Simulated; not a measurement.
# Cl2Ag5S4P, r2SCAN: a self-consistent calculation at fixed positions

Program: an electronic-structure code (development build), plane waves with its own PAW datasets. The cell is strained, with displaced atoms. It was generated, and needn't be a real material.

## Input

Lengths are in Å, energies in eV and positions fractional. Keys for the starting density, mixing and convergence are left out.

```yaml
crystal:
  lattice:
    - [-7.381785, 0.138014, -0.147058]
    - [0.124212, 0.067914, 6.490137]
    - [-0.041679, 5.631674, 3.305533]
  atoms:
    - { symbol: Cl, position: [0.466168, 0.253467, 0.674584] }
    - { symbol: Cl, position: [0.489318, 0.959802, 0.333584] }
    - { symbol: Ag, position: [0.746269, 0.689003, 0.353796] }
    - { symbol: Ag, position: [0.219105, 0.045462, 0.626414] }
    - { symbol: Ag, position: [0.219316, 0.641182, 0.371818] }
    - { symbol: Ag, position: [0.78586, 0.081321, 0.625324] }
    - { symbol: S, position: [0.982084, 0.155725, 0.240963] }
    - { symbol: S, position: [0.975331, 0.412722, 0.691107] }
    - { symbol: Ag, position: [0.471487, 0.357214, 0.066163] }
    - { symbol: S, position: [0.783807, 0.603428, 0.020175] }
    - { symbol: S, position: [0.265523, 0.665363, 0.994819] }
    - { symbol: P, position: [0.992612, 0.457292, 0.00738] }
kpoints:
  mp_grid: { grid: [3, 3, 3], shift: [0.0, 0.5, 0.0] }
magnetization:
  spin_polarized: false
scf:
  occupations: { method: fermi_dirac }
  lower_state_search: "off"
hamiltonian:
  pseudopotentials: { kind: paw }
  xc: r2scan
basis:
  ecutwfc: 500
```

## Result

- Free energy: -44570.9613 eV per cell, -3714.2468 eV per atom (its zero depends on the PAW datasets)
- Energy extrapolated to zero smearing: -44570.9612 eV per cell
- Valence electrons: 138
- k-points at the start of the run: 14
- Spin: not polarised

Electrons near each atom are the smooth valence density's integral over a sphere (radii in Å: Cl 1.28, Ag 1.40, S 1.32, P 1.39). The spheres may overlap, only waves up to 11 Å⁻¹ are summed, and the values aren't ionic charges.

| Atom | Electrons |
|---|---|
| Cl 1 | 6.26 |
| Cl 2 | 6.31 |
| Ag 3 | 17.91 |
| Ag 4 | 18.04 |
| Ag 5 | 18.01 |
| Ag 6 | 17.85 |
| S 7 | 5.83 |
| S 8 | 5.34 |
| Ag 9 | 18.13 |
| S 10 | 5.71 |
| S 11 | 5.41 |
| P 12 | 5.97 |

Long-wave Fourier components of the smooth valence density, as its integral over the cell times exp(-iG·r), in electrons:

| h k l | d, Å | Re | Im |
|---|---|---|---|
| 1 0 0 | 7.374 | -4.33 | -3.22 |
| 0 1 1 | 5.666 | -0.15 | 15.0 |
| 0 0 1 | 5.594 | -23.8 | -9.03 |
| 0 1 0 | 5.557 | -2.18 | -2.31 |
| 1 -1 0 | 4.555 | 5.02 | -6.81 |
| 1 0 1 | 4.540 | -11.7 | 7.42 |
| 1 -1 -1 | 4.527 | 5.39 | -6.62 |
| 1 1 1 | 4.460 | 9.36 | 14.1 |
| 1 0 -1 | 4.378 | -14.8 | -9.11 |
| 1 1 0 | 4.329 | 3.57 | 11.2 |
| 2 0 0 | 3.687 | -29.4 | 6.45 |
| 0 1 2 | 3.264 | -57.0 | -27.5 |
| 0 2 1 | 3.243 | -9.46 | 52.6 |
| 0 1 -1 | 3.202 | -45.5 | -35.2 |

This state isn't known to be the ground state.
